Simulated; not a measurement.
# Ga6Ta10, a composed functional: a self-consistent calculation at fixed positions

Program: an electronic-structure code (development build), plane waves with its own PAW datasets. The cell is a slab in vacuum. It was generated, and needn't be a real material.

## Input

Lengths are in Å, energies in eV and positions fractional. Keys for the starting density, mixing and convergence are left out.

```yaml
crystal:
  lattice:
    - [7.719498, 0.0, 0.0]
    - [3.506827, -6.529029, 0.0]
    - [0.0, 0.0, 21.10496231]
  atoms:
    - { symbol: Ga, position: [0.393411, 0.579113, 0.59403419] }
    - { symbol: Ga, position: [0.010918, 0.589528, 0.46625222] }
    - { symbol: Ga, position: [0.61611, 0.981648, 0.59277231] }
    - { symbol: Ga, position: [0.616769, 0.37241, 0.46269789] }
    - { symbol: Ga, position: [0.003708, 0.361166, 0.59085636] }
    - { symbol: Ga, position: [0.397115, 0.977598, 0.46607514] }
    - { symbol: Ta, position: [0.337891, 0.323907, 0.5297021] }
    - { symbol: Ta, position: [0.669991, 0.667844, 0.40629125] }
    - { symbol: Ta, position: [0.665307, 0.652216, 0.53127188] }
    - { symbol: Ta, position: [0.332978, 0.330808, 0.40274888] }
    - { symbol: Ta, position: [0.774429, 0.211694, 0.59407089] }
    - { symbol: Ta, position: [0.008551, 0.218934, 0.46431871] }
    - { symbol: Ta, position: [0.236367, 0.979147, 0.59725112] }
    - { symbol: Ta, position: [0.231126, 0.761654, 0.46517299] }
    - { symbol: Ta, position: [0.021649, 0.739306, 0.59105178] }
    - { symbol: Ta, position: [0.768404, 0.993478, 0.46782518] }
kpoints:
  mp_grid: { grid: [3, 3, 1], shift: [0.5, 0.0, 0.0] }
magnetization:
  spin_polarized: false
scf:
  occupations: { method: fermi_dirac, width: 0.0718 }
  lower_state_search: "off"
hamiltonian:
  pseudopotentials: { kind: paw }
  xc: { exchange: r2scan, correlation: pbesol }
efield:
  axis: 3
  dipole_correction: true
  amplitude: 0.056
basis:
  ecutwfc: 500
```

## Result

- Free energy: -122322.7661 eV per cell, -7645.1729 eV per atom (its zero depends on the PAW datasets)
- Energy extrapolated to zero smearing: -122322.6448 eV per cell
- Valence electrons: 208
- k-points at the start of the run: 5
- Spin: not polarised

Electrons near each atom are the smooth valence density's integral over a sphere (radii in Å: Ga 1.40, Ta 1.40). The spheres may overlap, only waves up to 11 Å⁻¹ are summed, and the values aren't ionic charges.

| Atom | Electrons |
|---|---|
| Ga 1 | 12.44 |
| Ga 2 | 12.56 |
| Ga 3 | 12.36 |
| Ga 4 | 12.56 |
| Ga 5 | 12.47 |
| Ga 6 | 12.60 |
| Ta 7 | 11.22 |
| Ta 8 | 11.11 |
| Ta 9 | 11.20 |
| Ta 10 | 11.05 |
| Ta 11 | 11.00 |
| Ta 12 | 10.96 |
| Ta 13 | 10.96 |
| Ta 14 | 11.04 |
| Ta 15 | 10.95 |
| Ta 16 | 11.01 |

Long-wave Fourier components of the smooth valence density, as its integral over the cell times exp(-iG·r), in electrons:

| h k l | d, Å | Re | Im |
|---|---|---|---|
| 0 0 1 | 21.105 | -186 | 16.4 |
| 0 0 2 | 10.553 | 128 | -23.5 |
| 0 0 3 | 7.035 | -56.8 | 16.4 |
| 1 0 0 | 6.801 | -7.66 | -1.70 |
| 0 1 0 | 6.529 | -8.01 | -1.06 |
| 1 1 0 | 6.487 | -6.11 | 0.60 |
| 1 0 1 | 6.473 | 7.33 | 7.31 |
| 1 0 -1 | 6.473 | 6.25 | -4.84 |
| 0 1 1 | 6.237 | 7.21 | 7.05 |
| 0 1 -1 | 6.237 | 7.45 | -5.35 |
| 1 1 1 | 6.200 | 5.55 | 6.64 |
| 1 1 -1 | 6.200 | 5.97 | -7.61 |
| 1 0 2 | 5.716 | -5.31 | -8.96 |
| 1 0 -2 | 5.716 | -3.74 | 8.69 |

This state isn't known to be the ground state.
